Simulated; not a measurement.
# Ag12Se8Rb4, a composed functional: a self-consistent calculation at fixed positions

Program: an electronic-structure code (development build), plane waves with its own PAW datasets. The cell is a crystal's, with a point defect. It was generated, and needn't be a real material.

## Input

Lengths are in Å, energies in eV and positions fractional. Keys for the starting density, mixing and convergence are left out.

```yaml
crystal:
  lattice:
    - [-0.157114, 8.547898, -0.036879]
    - [8.131239, -2.285408, 0.108253]
    - [3.313805, 4.243821, -8.172163]
  atoms:
    - { symbol: Ag, position: [0.22425, 0.113303, 0.606895] }
    - { symbol: Ag, position: [0.726036, 0.116906, 0.604424] }
    - { symbol: Ag, position: [0.265836, 0.888274, 0.394588] }
    - { symbol: Ag, position: [0.776361, 0.884328, 0.394884] }
    - { symbol: Se, position: [0.371335, 0.040347, 0.771521] }
    - { symbol: Se, position: [0.874645, 0.051803, 0.778322] }
    - { symbol: Se, position: [0.135606, 0.954415, 0.20591] }
    - { symbol: Se, position: [0.632107, 0.959608, 0.213116] }
    - { symbol: Ag, position: [0.103217, 0.188946, 0.367461] }
    - { symbol: Ag, position: [0.60794, 0.184213, 0.358155] }
    - { symbol: Ag, position: [0.379112, 0.813366, 0.644176] }
    - { symbol: Ag, position: [0.896184, 0.820508, 0.636371] }
    - { symbol: Ag, position: [0.078933, 0.386433, 0.549844] }
    - { symbol: Ag, position: [0.562476, 0.369669, 0.565533] }
    - { symbol: Se, position: [0.440512, 0.624558, 0.438612] }
    - { symbol: Ag, position: [0.939529, 0.628706, 0.442278] }
    - { symbol: Se, position: [0.436861, 0.392927, 0.309495] }
    - { symbol: Ag, position: [0.935319, 0.393214, 0.308538] }
    - { symbol: Se, position: [0.052089, 0.607379, 0.691245] }
    - { symbol: Se, position: [0.555112, 0.60941, 0.696693] }
    - { symbol: Rb, position: [0.08554, 0.247885, 0.957033] }
    - { symbol: Rb, position: [0.592499, 0.267186, 0.955792] }
    - { symbol: Rb, position: [0.412687, 0.729323, 0.053257] }
    - { symbol: Rb, position: [0.904259, 0.732428, 0.060951] }
kpoints:
  mp_grid: { grid: [3, 3, 3], shift: [0.0, 0.5, 0.0] }
magnetization:
  spin_polarized: false
scf:
  occupations: { method: fermi_dirac }
  lower_state_search: "off"
hamiltonian:
  pseudopotentials: { kind: paw }
  xc: { exchange: r2scan, correlation: pbe }
total_charge: -1
basis:
  ecutwfc: 500
```

## Result

- Free energy: -148170.5122 eV per cell, -6173.7713 eV per atom (its zero depends on the PAW datasets)
- Energy extrapolated to zero smearing: -148170.4033 eV per cell
- Valence electrons: 393
- k-points at the start of the run: 14
- Spin: not polarised

Electrons near each atom are the smooth valence density's integral over a sphere (radii in Å: Ag 1.40, Se 1.40, Rb 1.40). The spheres may overlap, only waves up to 11 Å⁻¹ are summed, and the values aren't ionic charges.

| Atom | Electrons |
|---|---|
| Ag 1 | 18.21 |
| Ag 2 | 18.18 |
| Ag 3 | 18.15 |
| Ag 4 | 18.11 |
| Se 5 | 15.28 |
| Se 6 | 15.21 |
| Se 7 | 15.17 |
| Se 8 | 15.17 |
| Ag 9 | 18.16 |
| Ag 10 | 18.16 |
| Ag 11 | 18.16 |
| Ag 12 | 18.17 |
| Ag 13 | 18.18 |
| Ag 14 | 18.14 |
| Se 15 | 15.11 |
| Ag 16 | 18.16 |
| Se 17 | 15.12 |
| Ag 18 | 18.21 |
| Se 19 | 15.19 |
| Se 20 | 15.14 |
| Rb 21 | 7.50 |
| Rb 22 | 7.49 |
| Rb 23 | 7.49 |
| Rb 24 | 7.50 |

Long-wave Fourier components of the smooth valence density, as its integral over the cell times exp(-iG·r), in electrons:

| h k l | d, Å | Re | Im |
|---|---|---|---|
| 0 0 1 | 8.194 | -147 | -1.85 |
| 1 0 1 | 7.626 | -2.41 | -2.83 |
| 0 1 0 | 7.505 | 39.3 | -3.81 |
| 1 0 0 | 6.993 | 7.07 | 0.11 |
| 0 1 1 | 6.981 | -3.11 | 5.67 |
| 1 -1 0 | 6.725 | -3.65 | -3.69 |
| 1 -1 1 | 5.681 | 3.13 | 5.51 |
| 1 1 1 | 5.069 | 3.96 | -0.19 |
| 1 -1 -1 | 4.821 | 0.76 | 0.09 |
| 1 0 2 | 4.782 | 1.32 | 2.89 |
| 0 1 -1 | 4.726 | 25.2 | 0.37 |
| 0 1 2 | 4.341 | -9.00 | -7.06 |
| 1 1 2 | 4.330 | 0.54 | 1.42 |
| 1 0 -1 | 4.324 | -8.46 | 4.75 |

This state isn't known to be the ground state.
